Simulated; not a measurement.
# F6K2IrSn3Gd, PBE: a self-consistent calculation at fixed positions

Program: an electronic-structure code (development build), plane waves with its own PAW datasets. The cell is a stack of two films. It was generated, and needn't be a real material.

## Input

Lengths are in Å, energies in eV and positions fractional. Keys for the starting density, mixing and convergence are left out.

```yaml
crystal:
  lattice:
    - [4.739432, -0.008036, 0.015614]
    - [0.009017, -5.308203, 0.009029]
    - [0.034929, -0.018, 10.365346]
  atoms:
    - { symbol: F, position: [0.141349, 0.883744, 0.342824] }
    - { symbol: F, position: [0.126256, 0.375329, 0.349672] }
    - { symbol: F, position: [0.158107, 0.121129, 0.094023] }
    - { symbol: F, position: [0.671293, 0.378184, 0.186681] }
    - { symbol: F, position: [0.694176, 0.133667, 0.439175] }
    - { symbol: F, position: [0.724788, 0.907143, 0.181904] }
    - { symbol: K, position: [0.606082, 0.655668, 0.449855] }
    - { symbol: K, position: [0.223569, 0.636981, 0.095515] }
    - { symbol: Ir, position: [0.926317, 0.161357, 0.261396] }
    - { symbol: Sn, position: [0.553571, 0.216246, 0.635906] }
    - { symbol: Sn, position: [0.069617, 0.689012, 0.648072] }
    - { symbol: Sn, position: [0.553177, 0.698606, 0.85378] }
    - { symbol: Gd, position: [0.082718, 0.168008, 0.839454] }
kpoints:
  mp_grid: { grid: [4, 4, 2], shift: [0.5, 0.0, 0.5] }
magnetization:
  spin_polarized: false
scf:
  occupations: { method: fermi_dirac }
  lower_state_search: "off"
hamiltonian:
  pseudopotentials: { kind: paw }
  xc: pbe
basis:
  ecutwfc: 420
```

## Result

- Free energy: -47258.9258 eV per cell, -3635.3020 eV per atom (its zero depends on the PAW datasets)
- Energy extrapolated to zero smearing: -47258.4022 eV per cell
- Valence electrons: 137
- k-points at the start of the run: 16
- Spin: not polarised

Electrons near each atom are the smooth valence density's integral over a sphere (radii in Å: F 0.96, K 1.40, Ir 1.40, Sn 1.40, Gd 1.40). The spheres may overlap, only waves up to 11 Å⁻¹ are summed, and the values aren't ionic charges.

| Atom | Electrons |
|---|---|
| F 1 | 6.71 |
| F 2 | 6.86 |
| F 3 | 6.68 |
| F 4 | 6.78 |
| F 5 | 6.70 |
| F 6 | 6.78 |
| K 7 | 7.90 |
| K 8 | 7.88 |
| Ir 9 | 17.05 |
| Sn 10 | 12.16 |
| Sn 11 | 12.20 |
| Sn 12 | 12.20 |
| Gd 13 | 15.80 |

Long-wave Fourier components of the smooth valence density, as its integral over the cell times exp(-iG·r), in electrons:

| h k l | d, Å | Re | Im |
|---|---|---|---|
| 0 0 1 | 10.365 | -4.71 | -8.31 |
| 0 1 0 | 5.308 | 10.5 | -13.2 |
| 0 0 2 | 5.183 | -25.9 | 2.52 |
| 1 0 0 | 4.739 | 14.7 | 2.00 |
| 0 1 1 | 4.731 | -7.46 | -5.63 |
| 0 1 -1 | 4.718 | 12.0 | 8.15 |
| 1 0 1 | 4.321 | 13.6 | -22.7 |
| 1 0 -1 | 4.299 | -5.20 | 2.16 |
| 0 1 2 | 3.715 | -5.55 | 16.7 |
| 0 1 -2 | 3.702 | -9.26 | 7.41 |
| 1 1 0 | 3.541 | 17.4 | -8.83 |
| 1 -1 0 | 3.529 | 6.80 | 15.5 |
| 1 0 2 | 3.509 | -15.4 | 1.05 |
| 1 0 -2 | 3.486 | -18.3 | -8.72 |

This state isn't known to be the ground state.
